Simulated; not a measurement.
# Ca2Al4, PBE: a self-consistent calculation at fixed positions

Program: an electronic-structure code (development build), plane waves with its own PAW datasets. The cell is strained, with displaced atoms. It was generated, and needn't be a real material.

## Input

Lengths are in Å, energies in eV and positions fractional. Keys for the starting density, mixing and convergence are left out.

```yaml
crystal:
  lattice:
    - [-0.051897, 4.078987, 4.014827]
    - [4.056379, 0.046025, 3.916904]
    - [3.982074, 3.90676, 0.120331]
  atoms:
    - { symbol: Ca, position: [0.129138, 0.129569, 0.120397] }
    - { symbol: Ca, position: [0.874118, 0.892132, 0.862183] }
    - { symbol: Al, position: [0.499936, 0.506942, 0.486968] }
    - { symbol: Al, position: [0.01123, 0.489833, 0.49482] }
    - { symbol: Al, position: [0.496561, 0.498214, 0.988627] }
    - { symbol: Al, position: [0.497574, 0.015348, 0.481642] }
kpoints:
  mp_grid: { grid: [4, 4, 4], shift: [0.5, 0.0, 0.5] }
magnetization:
  spin_polarized: false
scf:
  occupations: { method: gaussian, width: 0.0865 }
  lower_state_search: "off"
hamiltonian:
  pseudopotentials: { kind: paw }
  xc: pbe
basis:
  ecutwfc: 420
```

## Result

- Free energy: -5785.5314 eV per cell, -964.2552 eV per atom (its zero depends on the PAW datasets)
- Energy extrapolated to zero smearing: -5785.5285 eV per cell
- Valence electrons: 32
- k-points at the start of the run: 32
- Spin: not polarised

Electrons near each atom are the smooth valence density's integral over a sphere (radii in Å: Ca 1.40, Al 1.40). The spheres may overlap, only waves up to 11 Å⁻¹ are summed, and the values aren't ionic charges.

| Atom | Electrons |
|---|---|
| Ca 1 | 8.53 |
| Ca 2 | 8.53 |
| Al 3 | 2.07 |
| Al 4 | 2.07 |
| Al 5 | 2.11 |
| Al 6 | 2.10 |

Long-wave Fourier components of the smooth valence density, as the integral over the cell of the density times exp(-iG·r), in electrons:

| h k l | d, Å | Re | Im |
|---|---|---|---|
| 1 0 0 | 4.711 | 7.30 | -0.29 |
| 1 1 1 | 4.632 | -7.48 | 0.46 |
| 0 1 0 | 4.554 | 7.84 | -0.96 |
| 0 0 1 | 4.444 | 7.17 | 0.32 |
| 0 1 1 | 4.044 | 0.22 | 0.04 |
| 1 0 1 | 3.964 | -0.59 | 0.18 |
| 1 1 0 | 3.901 | 0.31 | 0.06 |
| 1 -1 0 | 2.877 | 10.7 | 0.66 |
| 2 1 1 | 2.861 | -10.7 | 0.28 |
| 1 2 1 | 2.817 | -10.5 | 0.85 |
| 1 0 -1 | 2.798 | 10.5 | -0.69 |
| 1 1 2 | 2.787 | -10.4 | -0.29 |
| 0 1 -1 | 2.706 | 10.1 | -1.19 |
| 1 -1 -1 | 2.456 | 6.99 | -0.01 |

This state isn't known to be the ground state.
